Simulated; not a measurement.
# I2Na4Si, r2SCAN: a self-consistent calculation at fixed positions

Program: an electronic-structure code (development build), plane waves with its own PAW datasets. The cell is a known structure type with other elements put in, then strained and with its atoms displaced. It was generated, and needn't be a real material.

## Input

Lengths are in Å, energies in eV and positions fractional. Keys for the starting density, mixing and convergence are left out.

```yaml
crystal:
  lattice:
    - [-0.074573, 4.932724, -0.022336]
    - [4.839609, -0.074573, 0.037638]
    - [2.318057, 2.46733, -8.22388]
  atoms:
    - { symbol: I, position: [0.333005, 0.322738, 0.283984] }
    - { symbol: I, position: [0.669794, 0.557044, 0.714593] }
    - { symbol: Na, position: [0.182841, 0.182473, 0.686714] }
    - { symbol: Na, position: [0.848129, 0.85353, 0.277666] }
    - { symbol: Na, position: [0.513213, 0.000995, 0.977517] }
    - { symbol: Na, position: [0.040701, 0.5367, 0.008255] }
    - { symbol: Si, position: [0.973784, 0.003046, 0.990449] }
kpoints:
  mp_grid: { grid: [4, 4, 3], shift: [0.0, 0.5, 0.0] }
magnetization:
  spin_polarized: false
scf:
  occupations: { method: gaussian, width: 0.0173 }
  lower_state_search: "off"
hamiltonian:
  pseudopotentials: { kind: paw }
  xc: r2scan
basis:
  ecutwfc: 500
```

## Result

- Free energy: -21650.0193 eV per cell, -3092.8599 eV per atom (its zero depends on the PAW datasets)
- Energy extrapolated to zero smearing: -21650.0186 eV per cell
- Valence electrons: 74
- k-points at the start of the run: 24
- Spin: not polarised

Electrons near each atom are the smooth valence density's integral over a sphere (radii in Å: I 1.40, Na 1.40, Si 1.40). The spheres may overlap, only waves up to 11 Å⁻¹ are summed, and the values aren't ionic charges.

| Atom | Electrons |
|---|---|
| I 1 | 15.12 |
| I 2 | 15.13 |
| Na 3 | 8.33 |
| Na 4 | 8.37 |
| Na 5 | 8.57 |
| Na 6 | 8.55 |
| Si 7 | 3.37 |

Long-wave Fourier components of the smooth valence density, as its integral over the cell times exp(-iG·r), in electrons:

| h k l | d, Å | Re | Im |
|---|---|---|---|
| 0 0 1 | 8.230 | 8.85 | 0.41 |
| 1 0 1 | 4.735 | -7.42 | -1.94 |
| 1 0 0 | 4.712 | -3.38 | -1.53 |
| 0 1 0 | 4.661 | -7.97 | -6.60 |
| 0 1 1 | 4.622 | 0.88 | -1.69 |
| 0 0 2 | 4.115 | -18.5 | -1.43 |
| 1 0 2 | 3.684 | 8.26 | -5.00 |
| 0 1 -1 | 3.657 | 6.43 | 10.2 |
| 1 0 -1 | 3.652 | 10.8 | 2.91 |
| 0 1 2 | 3.601 | 9.98 | 11.5 |
| 1 -1 0 | 3.507 | 21.8 | -6.99 |
| 1 1 1 | 3.402 | 23.0 | 10.4 |
| 1 -1 1 | 3.247 | -13.7 | -0.90 |
| 1 -1 -1 | 3.206 | -26.4 | 5.99 |

This state isn't known to be the ground state.
